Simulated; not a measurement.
# RuCo2HgAu2HfIn, r2SCAN: a self-consistent calculation at fixed positions

Program: an electronic-structure code (development build), plane waves with its own PAW datasets. The cell is a stack of two films. It was generated, and needn't be a real material.

## Input

Lengths are in Å, energies in eV and positions fractional. Keys for the starting density, mixing and convergence are left out.

```yaml
crystal:
  lattice:
    - [4.36327, -0.067515, -0.087126]
    - [2.123165, 3.864331, -0.007972]
    - [-0.158539, 0.074782, 8.411554]
  atoms:
    - { symbol: Ru, position: [0.359015, 0.448371, 0.042626] }
    - { symbol: Co, position: [0.369999, 0.452082, 0.335929] }
    - { symbol: Co, position: [0.668896, 0.803981, 0.153505] }
    - { symbol: Hg, position: [0.032615, 0.124767, 0.259585] }
    - { symbol: Au, position: [0.90485, 0.240118, 0.879904] }
    - { symbol: Au, position: [0.22702, 0.608769, 0.62577] }
    - { symbol: Hf, position: [0.632098, 0.914086, 0.744466] }
    - { symbol: In, position: [0.921936, 0.243422, 0.498406] }
kpoints:
  mp_grid: { grid: [5, 5, 2], shift: [0.5, 0.0, 0.5] }
magnetization:
  spin_polarized: false
scf:
  occupations: { method: fermi_dirac }
  lower_state_search: "off"
hamiltonian:
  pseudopotentials: { kind: paw }
  xc: r2scan
basis:
  ecutwfc: 500
```

## Result

- Free energy: -77646.2207 eV per cell, -9705.7776 eV per atom (its zero depends on the PAW datasets)
- Energy extrapolated to zero smearing: -77646.0425 eV per cell
- Valence electrons: 147
- k-points at the start of the run: 25
- Spin: not polarised

Electrons near each atom are the smooth valence density's integral over a sphere (radii in Å: Ru 1.40, Co 1.39, Hg 1.40, Au 1.40, Hf 1.40, In 1.40). The spheres may overlap, only waves up to 11 Å⁻¹ are summed, and the values aren't ionic charges.

| Atom | Electrons |
|---|---|
| Ru 1 | 14.94 |
| Co 2 | 16.76 |
| Co 3 | 16.37 |
| Hg 4 | 19.22 |
| Au 5 | 18.06 |
| Au 6 | 18.19 |
| Hf 7 | 23.98 |
| In 8 | 12.29 |

Long-wave Fourier components of the smooth valence density, as its integral over the cell times exp(-iG·r), in electrons:

| h k l | d, Å | Re | Im |
|---|---|---|---|
| 0 0 1 | 8.406 | 1.83 | -0.91 |
| 0 0 2 | 4.203 | -27.1 | -6.31 |
| 0 1 0 | 3.896 | -1.86 | -9.24 |
| 1 0 0 | 3.854 | -1.13 | 2.99 |
| 1 1 0 | 3.757 | 5.78 | 7.61 |
| 1 0 -1 | 3.561 | 6.63 | 16.5 |
| 0 1 1 | 3.558 | -5.04 | 9.09 |
| 0 1 -1 | 3.512 | 16.0 | -10.5 |
| 1 1 -1 | 3.462 | -3.18 | 5.17 |
| 1 0 1 | 3.448 | -20.4 | 11.5 |
| 1 1 1 | 3.399 | -16.5 | -15.8 |
| 1 0 -2 | 2.902 | 9.80 | -23.1 |
| 0 1 2 | 2.882 | 7.00 | -13.3 |
| 1 1 -2 | 2.836 | 5.14 | -16.3 |

This state isn't known to be the ground state.
